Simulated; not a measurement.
# Rb2Fe4S6, a composed functional: a self-consistent calculation at fixed positions

Program: an electronic-structure code (development build), plane waves with its own PAW datasets. The cell is strained, with displaced atoms. It was generated, and needn't be a real material.

## Input

Lengths are in Å, energies in eV and positions fractional. Keys for the starting density, mixing and convergence are left out.

```yaml
crystal:
  lattice:
    - [4.645277, 5.692174, 0.028264]
    - [4.537795, -5.604029, 0.043166]
    - [-0.042183, 0.007217, -5.497909]
  atoms:
    - { symbol: Rb, position: [0.67977, 0.293598, 0.781853] }
    - { symbol: Rb, position: [0.309311, 0.653245, 0.232967] }
    - { symbol: Fe, position: [0.846854, 0.89335, 0.96827] }
    - { symbol: Fe, position: [0.204909, 0.20419, 0.482611] }
    - { symbol: Fe, position: [0.151384, 0.190166, 0.964727] }
    - { symbol: Fe, position: [0.847139, 0.852903, 0.510799] }
    - { symbol: S, position: [0.110108, 0.855948, 0.722658] }
    - { symbol: S, position: [0.940132, 0.10915, 0.295895] }
    - { symbol: S, position: [0.624356, 0.817573, 0.731336] }
    - { symbol: S, position: [0.374233, 0.121228, 0.215096] }
    - { symbol: S, position: [0.85595, 0.646158, 0.277714] }
    - { symbol: S, position: [0.178373, 0.404523, 0.737145] }
kpoints:
  mp_grid: { grid: [3, 3, 4], shift: [0.5, 0.0, 0.5] }
magnetization:
  spin_polarized: false
scf:
  occupations: { method: gaussian, width: 0.0106 }
  lower_state_search: "off"
hamiltonian:
  pseudopotentials: { kind: paw }
  xc:
    exchange: { pbe: { weight: 1.0, kappa: 0.929, mu: 0.2782 } }
    correlation: pbesol
basis:
  ecutwfc: 420
```

## Result

- Free energy: -30157.4819 eV per cell, -2513.1235 eV per atom (its zero depends on the PAW datasets)
- Energy extrapolated to zero smearing: -30157.4811 eV per cell
- Valence electrons: 118
- k-points at the start of the run: 18
- Spin: not polarised

Electrons near each atom are the smooth valence density's integral over a sphere (radii in Å: Rb 1.40, Fe 1.40, S 1.32). The spheres may overlap, only waves up to 11 Å⁻¹ are summed, and the values aren't ionic charges.

| Atom | Electrons |
|---|---|
| Rb 1 | 7.45 |
| Rb 2 | 7.46 |
| Fe 3 | 15.89 |
| Fe 4 | 16.27 |
| Fe 5 | 16.03 |
| Fe 6 | 16.71 |
| S 7 | 5.22 |
| S 8 | 5.55 |
| S 9 | 5.65 |
| S 10 | 5.44 |
| S 11 | 5.50 |
| S 12 | 5.76 |

Long-wave Fourier components of the smooth valence density, as its integral over the cell times exp(-iG·r), in electrons:

| h k l | d, Å | Re | Im |
|---|---|---|---|
| 1 0 0 | 7.192 | 30.9 | -4.28 |
| 0 1 0 | 7.058 | 29.7 | -4.94 |
| 1 -1 0 | 5.647 | 53.0 | 8.41 |
| 0 0 1 | 5.497 | -1.27 | 5.44 |
| 1 1 0 | 4.590 | -20.0 | 10.4 |
| 1 0 -1 | 4.389 | 8.09 | -0.49 |
| 0 1 -1 | 4.366 | -0.39 | -6.27 |
| 1 0 1 | 4.346 | -7.05 | 2.95 |
| 0 1 1 | 4.309 | 5.21 | -1.25 |
| 1 -1 1 | 3.945 | -4.48 | 7.80 |
| 1 -1 -1 | 3.934 | -2.31 | 1.94 |
| 2 0 0 | 3.596 | -30.1 | 4.10 |
| 1 1 -1 | 3.551 | 10.9 | -2.58 |
| 0 2 0 | 3.529 | -28.0 | 5.72 |

This state isn't known to be the ground state.
